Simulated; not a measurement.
# F8Pd4, r2SCAN: a self-consistent calculation at fixed positions

Program: an electronic-structure code (development build), plane waves with its own PAW datasets. The cell is a crystal's, with a point defect. It was generated, and needn't be a real material.

## Input

Lengths are in Å, energies in eV and positions fractional. Keys for the starting density, mixing and convergence are left out.

```yaml
crystal:
  lattice:
    - [5.356409, 0.010715, -0.021395]
    - [0.010715, 5.352422, -0.000574]
    - [-0.021395, -0.000574, 5.333749]
  atoms:
    - { symbol: F, position: [0.997111, 0.987868, 0.985958] }
    - { symbol: Pd, position: [0.447208, 0.078624, 0.530186] }
    - { symbol: Pd, position: [0.562113, 0.52291, 0.999613] }
    - { symbol: Pd, position: [0.012076, 0.511832, 0.546256] }
    - { symbol: F, position: [0.340992, 0.40059, 0.335806] }
    - { symbol: F, position: [0.146909, 0.602598, 0.830247] }
    - { symbol: F, position: [0.831607, 0.193032, 0.619544] }
    - { symbol: F, position: [0.691825, 0.815662, 0.212685] }
    - { symbol: F, position: [0.683501, 0.618409, 0.6613] }
    - { symbol: Pd, position: [0.860928, 0.315346, 0.165092] }
    - { symbol: F, position: [0.210172, 0.879342, 0.279675] }
    - { symbol: F, position: [0.320275, 0.157513, 0.902382] }
kpoints:
  mp_grid: { grid: [4, 4, 4], shift: [0.0, 0.5, 0.0] }
magnetization:
  spin_polarized: false
scf:
  occupations: { method: fermi_dirac }
  lower_state_search: "off"
hamiltonian:
  pseudopotentials: { kind: paw }
  xc: r2scan
basis:
  ecutwfc: 500
```

## Result

- Free energy: -34403.9695 eV per cell, -2866.9975 eV per atom (its zero depends on the PAW datasets)
- Energy extrapolated to zero smearing: -34403.7566 eV per cell
- Valence electrons: 128
- k-points at the start of the run: 32
- Spin: not polarised

Electrons near each atom are the smooth valence density's integral over a sphere (radii in Å: F 0.96, Pd 1.40). The spheres may overlap, only waves up to 11 Å⁻¹ are summed, and the values aren't ionic charges.

| Atom | Electrons |
|---|---|
| F 1 | 6.57 |
| Pd 2 | 16.89 |
| Pd 3 | 17.39 |
| Pd 4 | 17.86 |
| F 5 | 6.68 |
| F 6 | 6.81 |
| F 7 | 6.68 |
| F 8 | 6.64 |
| F 9 | 6.73 |
| Pd 10 | 17.37 |
| F 11 | 6.59 |
| F 12 | 6.60 |

Long-wave Fourier components of the smooth valence density, as the integral over the cell of the density times exp(-iG·r), in electrons:

| h k l | d, Å | Re | Im |
|---|---|---|---|
| 1 0 0 | 5.356 | 0.50 | 6.48 |
| 0 1 0 | 5.352 | -18.5 | -14.0 |
| 0 0 1 | 5.334 | -2.74 | -4.38 |
| 1 0 -1 | 3.795 | -7.19 | 7.56 |
| 1 1 0 | 3.794 | -6.12 | -12.5 |
| 1 -1 0 | 3.779 | -10.4 | -9.83 |
| 0 1 -1 | 3.778 | -2.29 | 6.71 |
| 0 1 1 | 3.778 | -8.40 | -0.16 |
| 1 0 1 | 3.764 | 1.91 | 6.76 |
| 1 1 -1 | 3.100 | 38.6 | -1.74 |
| 1 -1 -1 | 3.091 | 23.0 | 3.76 |
| 1 1 1 | 3.083 | 23.8 | -20.5 |
| 1 -1 1 | 3.075 | 34.1 | 1.46 |
| 2 0 0 | 2.678 | 8.14 | 6.49 |

This state isn't known to be the ground state.
